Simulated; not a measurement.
# P2Cu2Li, r2SCAN0: a self-consistent calculation at fixed positions

Program: an electronic-structure code (development build), plane waves with its own PAW datasets. The cell is strained, with displaced atoms. It was generated, and needn't be a real material.

## Input

Lengths are in Å, energies in eV and positions fractional. Keys for the starting density, mixing and convergence are left out.

```yaml
crystal:
  lattice:
    - [-0.042605, 3.825106, 0.001593]
    - [3.76531, -0.042605, 0.054919]
    - [1.793887, 1.889293, -4.697619]
  atoms:
    - { symbol: P, position: [0.382282, 0.369211, 0.230591] }
    - { symbol: P, position: [0.623619, 0.618903, 0.772257] }
    - { symbol: Cu, position: [0.770144, 0.255671, 0.491168], spin: 1.0 }
    - { symbol: Cu, position: [0.287521, 0.744031, 0.49784], spin: 1.0 }
    - { symbol: Li, position: [0.009258, 0.996198, 0.99454] }
kpoints:
  mp_grid: { grid: [3, 3, 2], shift: [0, 0, 0] }
magnetization:
  spin_polarized: true
scf:
  occupations: { method: fermi_dirac, width: 0.0526 }
hamiltonian:
  pseudopotentials: { kind: paw }
  xc: r2scan0
basis:
  ecutwfc: 500
```

## Result

The hybrid ran on the mesh above. Its free energy and density were then corrected to a 5×5×4 mesh, by adding the change that an r2SCAN run showed between the two meshes.

- Free energy: -14982.8622 eV per cell, -2996.5724 eV per atom (its zero depends on the PAW datasets)
- Valence electrons: 51
- k-points at the start of the run: 10
- Spin: collinear
- Total spin moment of the cell: about 0.1 μB

Electrons near each atom are the smooth valence density's integral over a sphere (radii in Å: P 1.39, Cu 1.40, Li 1.40). The spheres may overlap, only waves up to 11 Å⁻¹ are summed, and the values aren't ionic charges. The spin moments are the program's own, from other spheres that don't overlap.

| Atom | Electrons | Spin moment, μB |
|---|---|---|
| P 1 | 5.00 | 0.02 |
| P 2 | 4.95 | 0.02 |
| Cu 3 | 19.17 | 0.02 |
| Cu 4 | 19.17 | 0.01 |
| Li 5 | 2.61 | 0.00 |

Long-wave Fourier components of the smooth valence density, as its integral over the cell times exp(-iG·r), in electrons:

| h k l | d, Å | Re | Im |
|---|---|---|---|
| 0 0 1 | 4.724 | -30.6 | -1.10 |
| 1 0 0 | 3.547 | -3.18 | 0.26 |
| 1 0 1 | 3.543 | 0.60 | -0.29 |
| 0 1 0 | 3.531 | -2.54 | -0.08 |
| 0 1 1 | 3.462 | -1.21 | 0.03 |
| 1 -1 0 | 2.713 | -22.9 | 4.76 |
| 1 1 1 | 2.653 | -23.1 | 4.05 |
| 0 1 -1 | 2.450 | 4.39 | -0.01 |
| 1 0 -1 | 2.433 | 3.65 | -0.34 |
| 1 0 2 | 2.430 | 0.14 | 0.27 |
| 0 1 2 | 2.382 | 2.63 | 0.18 |
| 1 -1 1 | 2.373 | 27.1 | -3.87 |
| 0 0 2 | 2.362 | 25.4 | 1.93 |
| 1 1 0 | 2.334 | 26.7 | -4.65 |

This state isn't known to be the ground state.
